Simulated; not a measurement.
# Yb2B2N2, a composed functional: a self-consistent calculation at fixed positions

Program: an electronic-structure code (development build), plane waves with its own PAW datasets. The cell is a known structure type with other elements put in, at an estimated volume. It was generated, and needn't be a real material.

## Input

Lengths are in Å, energies in eV and positions fractional. Keys for the starting density, mixing and convergence are left out.

```yaml
crystal:
  lattice:
    - [3.60602125, 0.0, 0.0]
    - [1.80301062, -5.94815937, 0.0]
    - [0.0, 0.0, -3.34480564]
  atoms:
    - { symbol: Yb, position: [0.1386, 0.7228, 0.75] }
    - { symbol: Yb, position: [0.8614, 0.2772, 0.25] }
    - { symbol: B, position: [0.4624, 0.0752, 0.75] }
    - { symbol: B, position: [0.5376, 0.9248, 0.25] }
    - { symbol: "N", position: [0.3357, 0.3286, 0.75] }
    - { symbol: "N", position: [0.6643, 0.6714, 0.25] }
kpoints:
  mp_grid: { grid: [5, 3, 5], shift: [0.0, 0.0, 0.5] }
magnetization:
  spin_polarized: false
scf:
  occupations: { method: cold, width: 0.0258 }
  lower_state_search: "off"
hamiltonian:
  pseudopotentials: { kind: paw }
  xc: { exchange: { pbe: 0.79, slater: 0.21 }, correlation: pbe }
basis:
  ecutwfc: 420
```

## Result

- Free energy: -28532.3385 eV per cell, -4755.3898 eV per atom (its zero depends on the PAW datasets)
- Energy extrapolated to zero smearing: -28532.3387 eV per cell
- Valence electrons: 64
- k-points at the start of the run: 24
- Spin: not polarised

Electrons near each atom are the smooth valence density's integral over a sphere (radii in Å: Yb 1.40, B 1.15, N 1.02). The spheres may overlap, only waves up to 11 Å⁻¹ are summed, and the values aren't ionic charges.

| Atom | Electrons |
|---|---|
| Yb 1 | 22.20 |
| Yb 2 | 22.20 |
| B 3 | 3.33 |
| B 4 | 3.33 |
| N 5 | 4.98 |
| N 6 | 4.98 |

Long-wave Fourier components of the smooth valence density, as its integral over the cell times exp(-iG·r), in electrons:

| h k l | d, Å | Re | Im |
|---|---|---|---|
| 0 1 0 | 5.948 | -7.24 | 0.00 |
| 1 1 0 | 3.451 | 15.8 | 0.00 |
| 1 0 0 | 3.451 | 15.8 | 0.00 |
| 0 2 0 | 2.974 | -32.7 | 0.00 |
| 0 1 1 | 2.916 | -24.8 | 0.00 |
| 0 1 -1 | 2.916 | 24.8 | 0.00 |
| 1 -1 0 | 2.668 | -21.7 | 0.00 |
| 1 2 0 | 2.668 | -21.7 | 0.00 |
| 1 0 1 | 2.402 | 26.6 | 0.00 |
| 1 0 -1 | 2.402 | -26.6 | 0.00 |
| 1 1 1 | 2.402 | -26.6 | 0.00 |
| 1 1 -1 | 2.402 | 26.6 | 0.00 |
| 0 2 1 | 2.223 | 5.76 | 0.00 |
| 0 2 -1 | 2.223 | -5.76 | 0.00 |

This state isn't known to be the ground state.
